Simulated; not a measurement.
# Ti2Ge2Lu2, r2SCAN with spin-orbit coupling: a self-consistent calculation at fixed positions

Program: an electronic-structure code (development build), plane waves with its own PAW datasets. The cell is a known structure type with other elements put in, at an estimated volume. It was generated, and needn't be a real material.

## Input

Lengths are in Å, energies in eV and positions fractional. Keys for the starting density, mixing and convergence are left out.

```yaml
crystal:
  lattice:
    - [3.923383, 0.0, 0.0]
    - [0.0, 3.923383, 0.0]
    - [0.0, 0.0, 7.480201]
  atoms:
    - { symbol: Ti, position: [0.75, 0.25, 0.0], spin: 1, spin_axis: [1.0, 0.0, 0.0] }
    - { symbol: Ti, position: [0.25, 0.75, 0.0], spin: 1, spin_axis: [1.0, 0.0, 0.0] }
    - { symbol: Ge, position: [0.25, 0.25, 0.225] }
    - { symbol: Ge, position: [0.75, 0.75, 0.775] }
    - { symbol: Lu, position: [0.25, 0.25, 0.652] }
    - { symbol: Lu, position: [0.75, 0.75, 0.348] }
kpoints:
  mp_grid: { grid: [5, 5, 3], shift: [0.5, 0.5, 0.5] }
magnetization:
  noncollinear: true
  spin_orbit: true
scf:
  occupations: { method: fermi_dirac, width: 0.0472 }
hamiltonian:
  pseudopotentials: { kind: paw_fr }
  xc: r2scan
basis:
  ecutwfc: 500
```

## Result

- Free energy: -43049.6726 eV per cell, -7174.9454 eV per atom (its zero depends on the PAW datasets)
- Energy extrapolated to zero smearing: -43049.6682 eV per cell
- Valence electrons: 102
- k-points at the start of the run: 18
- Spin: spinor wavefunctions
- Total spin moment of the cell: about (1.0, 0.0, 0.0) μB

Electrons near each atom are the smooth valence density's integral over a sphere (radii in Å: Ti 1.40, Ge 1.40, Lu 1.40). The spheres may overlap, only waves up to 11 Å⁻¹ are summed, and the values aren't ionic charges. The spin moments are the program's own, under a smooth weight round each atom that overlaps its neighbours', so an atom can show some of a neighbour's spin and they needn't add up to the total.

| Atom | Electrons | Spin moment (x, y, z), μB |
|---|---|---|
| Ti 1 | 11.16 | 0.69, 0.00, 0.00 |
| Ti 2 | 11.16 | 0.69, 0.00, 0.00 |
| Ge 3 | 13.38 | 0.01, 0.00, 0.00 |
| Ge 4 | 13.38 | 0.01, 0.00, 0.00 |
| Lu 5 | 22.81 | -0.12, 0.00, 0.00 |
| Lu 6 | 22.81 | -0.12, 0.00, 0.00 |

Long-wave Fourier components of the smooth valence density, as its integral over the cell times exp(-iG·r), in electrons:

| h k l | d, Å | Re | Im |
|---|---|---|---|
| 0 0 1 | 7.480 | -0.80 | 0.00 |
| 0 0 2 | 3.740 | -16.6 | 0.00 |
| 0 1 1 | 3.474 | 9.53 | 0.00 |
| 0 1 -1 | 3.474 | -9.53 | 0.00 |
| 1 0 1 | 3.474 | 9.53 | 0.00 |
| 1 0 -1 | 3.474 | -9.53 | 0.00 |
| 1 1 0 | 2.774 | -37.7 | 0.00 |
| 1 -1 0 | 2.774 | 37.7 | 0.00 |
| 0 1 2 | 2.707 | -35.9 | 0.00 |
| 0 1 -2 | 2.707 | 35.9 | 0.00 |
| 1 0 2 | 2.707 | -35.9 | 0.00 |
| 1 0 -2 | 2.707 | 35.9 | 0.00 |
| 1 1 1 | 2.601 | 28.1 | 0.00 |
| 1 1 -1 | 2.601 | 28.1 | 0.00 |

This state isn't known to be the ground state.
